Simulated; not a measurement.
# Cu2Si2O6, r2SCAN: a self-consistent calculation at fixed positions

Program: an electronic-structure code (development build), plane waves with its own PAW datasets. The cell is a known structure type with other elements put in, at an estimated volume. It was generated, and needn't be a real material.

## Input

Lengths are in Å, energies in eV and positions fractional. Keys for the starting density, mixing and convergence are left out.

```yaml
crystal:
  lattice:
    - [5.146709, 0.0, 0.0]
    - [-2.573355, 4.457183, 0.0]
    - [0.0, -2.971452, 5.537327]
  atoms:
    - { symbol: Cu, position: [0.0, 0.0, 0.0] }
    - { symbol: Cu, position: [0.5, 0.0, 0.5] }
    - { symbol: Si, position: [0.25, 0.5, 0.75] }
    - { symbol: Si, position: [0.75, 0.5, 0.25] }
    - { symbol: O, position: [0.5181, 0.5, 0.75] }
    - { symbol: O, position: [0.25, 0.7681, 0.75] }
    - { symbol: O, position: [0.9819, 0.2319, 0.75] }
    - { symbol: O, position: [0.4819, 0.5, 0.25] }
    - { symbol: O, position: [0.75, 0.2319, 0.25] }
    - { symbol: O, position: [0.0181, 0.7681, 0.25] }
kpoints:
  mp_grid: { grid: [4, 5, 3], shift: [0.0, 0.0, 0.5] }
magnetization:
  spin_polarized: false
scf:
  occupations: { method: fermi_dirac }
  lower_state_search: "off"
hamiltonian:
  pseudopotentials: { kind: paw }
  xc: r2scan
basis:
  ecutwfc: 500
```

## Result

- Free energy: -17942.9056 eV per cell, -1794.2906 eV per atom (its zero depends on the PAW datasets)
- Energy extrapolated to zero smearing: -17942.7812 eV per cell
- Valence electrons: 82
- k-points at the start of the run: 31
- Spin: not polarised

Electrons near each atom are the smooth valence density's integral over a sphere (radii in Å: Cu 1.40, Si 1.40, O 0.95). The spheres may overlap, only waves up to 11 Å⁻¹ are summed, and the values aren't ionic charges.

| Atom | Electrons |
|---|---|
| Cu 1 | 17.76 |
| Cu 2 | 17.76 |
| Si 3 | 10.20 |
| Si 4 | 10.20 |
| O 5 | 5.97 |
| O 6 | 5.97 |
| O 7 | 5.97 |
| O 8 | 5.97 |
| O 9 | 5.97 |
| O 10 | 5.97 |

Long-wave Fourier components of the smooth valence density, as its integral over the cell times exp(-iG·r), in electrons:

| h k l | d, Å | Re | Im |
|---|---|---|---|
| 1 0 -1 | 3.927 | 20.4 | 0.00 |
| 0 1 0 | 3.927 | 20.4 | 0.00 |
| 1 -1 1 | 3.927 | 20.4 | 0.00 |
| 0 1 -2 | 3.038 | 38.2 | 0.00 |
| 1 0 1 | 3.038 | 38.2 | 0.00 |
| 1 -1 -1 | 3.038 | 38.2 | 0.00 |
| 0 0 2 | 2.769 | 0.04 | 0.00 |
| 2 -1 0 | 2.573 | 18.1 | 0.00 |
| 1 1 -1 | 2.573 | 18.1 | 0.00 |
| 1 -2 1 | 2.573 | 18.1 | 0.00 |
| 2 -1 1 | 2.334 | -16.4 | 0.00 |
| 2 -1 -1 | 2.334 | 16.4 | 0.00 |
| 1 1 0 | 2.334 | 16.4 | 0.00 |
| 1 1 -2 | 2.334 | -16.4 | 0.00 |

This state isn't known to be the ground state.
